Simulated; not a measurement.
# O3C2, PBE: a self-consistent calculation at fixed positions

Program: an electronic-structure code (development build), plane waves with its own PAW datasets. The system is an isolated atom, molecule or cluster in a periodic box.

## Input

Lengths are in Å, energies in eV and positions fractional. Keys for the starting density, mixing and convergence are left out.

```yaml
crystal:
  lattice:
    - [15.726156, 0.0, 0.0]
    - [0.0, 15.726156, 0.0]
    - [0.0, 0.0, 15.726156]
  atoms:
    - { symbol: O, position: [0.5, 0.5, 0.5] }
    - { symbol: C, position: [0.5, 0.5, 0.587184052] }
    - { symbol: O, position: [0.5, 0.5, 0.660310631] }
    - { symbol: C, position: [0.5, 0.5, 0.412815948] }
    - { symbol: O, position: [0.5, 0.5, 0.339689369] }
kpoints:
  mp_grid: { grid: [1, 1, 1], shift: [0.0, 0.0, 0.0] }
magnetization:
  spin_polarized: false
scf:
  occupations: { method: fermi_dirac, width: 0.0726 }
  lower_state_search: "off"
hamiltonian:
  pseudopotentials: { kind: paw }
  xc: pbe
basis:
  ecutwfc: 420
```

## Result

- Free energy: -2194.8090 eV per cell, -438.9618 eV per atom (its zero depends on the PAW datasets)
- Energy extrapolated to zero smearing: -2194.8088 eV per cell
- Valence electrons: 26
- k-points at the start of the run: 1
- Spin: not polarised

Electrons near each atom are the smooth valence density's integral over a sphere (radii in Å: O 0.95, C 1.06). The spheres may overlap, only waves up to 11 Å⁻¹ are summed, and the values aren't ionic charges.

| Atom | Electrons |
|---|---|
| O 1 | 5.99 |
| C 2 | 5.27 |
| O 3 | 5.95 |
| C 4 | 5.27 |
| O 5 | 5.95 |

Long-wave Fourier components of the smooth valence density, as its integral over the cell times exp(-iG·r), in electrons:

| h k l | d, Å | Re | Im |
|---|---|---|---|
| 0 0 1 | 15.726 | -18.8 | 0.00 |
| 0 1 0 | 15.726 | -25.6 | 0.00 |
| 1 0 0 | 15.726 | -25.6 | 0.00 |
| 0 1 1 | 11.120 | 18.5 | 0.00 |
| 0 1 -1 | 11.120 | 18.5 | 0.00 |
| 1 0 1 | 11.120 | 18.5 | 0.00 |
| 1 0 -1 | 11.120 | 18.5 | 0.00 |
| 1 1 0 | 11.120 | 25.1 | 0.00 |
| 1 -1 0 | 11.120 | 25.1 | 0.00 |
| 1 1 1 | 9.079 | -18.2 | 0.00 |
| 1 1 -1 | 9.079 | -18.2 | 0.00 |
| 1 -1 1 | 9.079 | -18.2 | 0.00 |
| 1 -1 -1 | 9.079 | -18.2 | 0.00 |
| 0 0 2 | 7.863 | 3.98 | 0.00 |

This state isn't known to be the ground state.
